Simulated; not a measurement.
# BiSe2Tl, r2SCAN: a self-consistent calculation at fixed positions

Program: an electronic-structure code (development build), plane waves with its own PAW datasets. The cell is a known structure type with other elements put in, at an estimated volume. It was generated, and needn't be a real material.

## Input

Lengths are in Å, energies in eV and positions fractional. Keys for the starting density, mixing and convergence are left out.

```yaml
crystal:
  lattice:
    - [1.216541, -4.201061, 0.0]
    - [1.216541, -1.924388, -3.734387]
    - [7.861958, 0.0, 0.0]
  atoms:
    - { symbol: Bi, position: [0.5, 0.5, 0.5] }
    - { symbol: Se, position: [0.75, 0.75, 0.75] }
    - { symbol: Se, position: [0.25, 0.25, 0.25] }
    - { symbol: Tl, position: [0.0, 0.0, 0.0] }
kpoints:
  mp_grid: { grid: [5, 5, 3], shift: [0.0, 0.0, 0.5] }
magnetization:
  spin_polarized: false
scf:
  occupations: { method: fermi_dirac }
  lower_state_search: "off"
hamiltonian:
  pseudopotentials: { kind: paw }
  xc: r2scan
basis:
  ecutwfc: 500
```

## Result

- Free energy: -34827.5529 eV per cell, -8706.8882 eV per atom (its zero depends on the PAW datasets)
- Energy extrapolated to zero smearing: -34827.5517 eV per cell
- Valence electrons: 60
- k-points at the start of the run: 24
- Spin: not polarised

Electrons near each atom are the smooth valence density's integral over a sphere (radii in Å: Bi 1.40, Se 1.40, Tl 1.40). The spheres may overlap, only waves up to 11 Å⁻¹ are summed, and the values aren't ionic charges.

| Atom | Electrons |
|---|---|
| Bi 1 | 12.55 |
| Se 2 | 14.90 |
| Se 3 | 14.90 |
| Tl 4 | 11.23 |

Long-wave Fourier components of the smooth valence density, as its integral over the cell times exp(-iG·r), in electrons:

| h k l | d, Å | Re | Im |
|---|---|---|---|
| 0 0 1 | 7.445 | -1.65 | 0.00 |
| 1 0 0 | 3.734 | -1.07 | 0.00 |
| 1 1 1 | 3.734 | -1.07 | 0.00 |
| 0 1 0 | 3.734 | -1.07 | 0.00 |
| 0 0 2 | 3.723 | -6.77 | 0.00 |
| 1 0 1 | 3.587 | -6.79 | 0.00 |
| 0 1 1 | 3.587 | -6.79 | 0.00 |
| 1 1 0 | 3.587 | -6.79 | 0.00 |
| 1 0 -1 | 3.135 | 37.8 | 0.00 |
| 1 1 2 | 3.135 | 37.8 | 0.00 |
| 0 1 -1 | 3.135 | 37.8 | 0.00 |
| 0 1 2 | 2.889 | -0.82 | 0.00 |
| 1 0 2 | 2.889 | -0.82 | 0.00 |
| 1 1 -1 | 2.889 | -0.82 | 0.00 |

This state isn't known to be the ground state.
